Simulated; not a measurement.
# S4K2Cr2, a composed functional: a self-consistent calculation at fixed positions

Program: an electronic-structure code (development build), plane waves with its own PAW datasets. The cell is strained, with displaced atoms. It was generated, and needn't be a real material.

## Input

Lengths are in Å, energies in eV and positions fractional. Keys for the starting density, mixing and convergence are left out.

```yaml
crystal:
  lattice:
    - [5.45748, 3.15313, -0.005646]
    - [-1.816698, 3.148866, 0.013811]
    - [1.800195, 1.071186, 7.094601]
  atoms:
    - { symbol: S, position: [0.21478, 0.503013, 0.875261] }
    - { symbol: S, position: [0.773807, 0.901591, 0.836557] }
    - { symbol: S, position: [0.282062, 0.974458, 0.196351] }
    - { symbol: S, position: [0.757598, 0.486605, 0.178816] }
    - { symbol: K, position: [0.965208, 0.543241, 0.525903] }
    - { symbol: K, position: [0.506763, 0.080882, 0.538086] }
    - { symbol: Cr, position: [0.930262, 0.018823, 0.029811] }
    - { symbol: Cr, position: [0.485748, 0.547394, 0.003036] }
kpoints:
  mp_grid: { grid: [3, 5, 3], shift: [0.0, 0.0, 0.0] }
magnetization:
  spin_polarized: false
scf:
  occupations: { method: cold, width: 0.1364 }
  lower_state_search: "off"
hamiltonian:
  pseudopotentials: { kind: paw }
  xc: { exchange: { rpbe: 0.77, b88: 0.23 }, correlation: lda }
basis:
  ecutwfc: 420
```

## Result

- Free energy: -13633.2769 eV per cell, -1704.1596 eV per atom (its zero depends on the PAW datasets)
- Energy extrapolated to zero smearing: -13633.2681 eV per cell
- Valence electrons: 70
- k-points at the start of the run: 23
- Spin: not polarised

Electrons near each atom are the smooth valence density's integral over a sphere (radii in Å: S 1.32, K 1.40, Cr 1.40). The spheres may overlap, only waves up to 11 Å⁻¹ are summed, and the values aren't ionic charges.

| Atom | Electrons |
|---|---|
| S 1 | 5.49 |
| S 2 | 5.78 |
| S 3 | 5.40 |
| S 4 | 5.62 |
| K 5 | 7.94 |
| K 6 | 7.88 |
| Cr 7 | 13.93 |
| Cr 8 | 13.63 |

Long-wave Fourier components of the smooth valence density, as its integral over the cell times exp(-iG·r), in electrons:

| h k l | d, Å | Re | Im |
|---|---|---|---|
| 0 0 1 | 7.096 | 20.7 | -1.04 |
| 1 0 0 | 6.046 | -0.23 | 6.18 |
| 1 0 1 | 5.419 | -0.59 | 1.46 |
| 1 0 -1 | 4.070 | -0.26 | 2.15 |
| 0 1 0 | 3.635 | -0.79 | 2.98 |
| 0 0 2 | 3.548 | 23.7 | -6.90 |
| 1 0 2 | 3.525 | 1.93 | 2.75 |
| 0 1 1 | 3.245 | -1.53 | 2.43 |
| 0 1 -1 | 3.225 | 0.70 | 5.38 |
| 1 -1 0 | 3.118 | 7.70 | 3.32 |
| 2 0 1 | 3.117 | 2.95 | 8.90 |
| 1 1 0 | 3.113 | 7.02 | 3.70 |
| 1 1 1 | 3.025 | 17.1 | -5.98 |
| 2 0 0 | 3.023 | 14.6 | 11.8 |

This state isn't known to be the ground state.
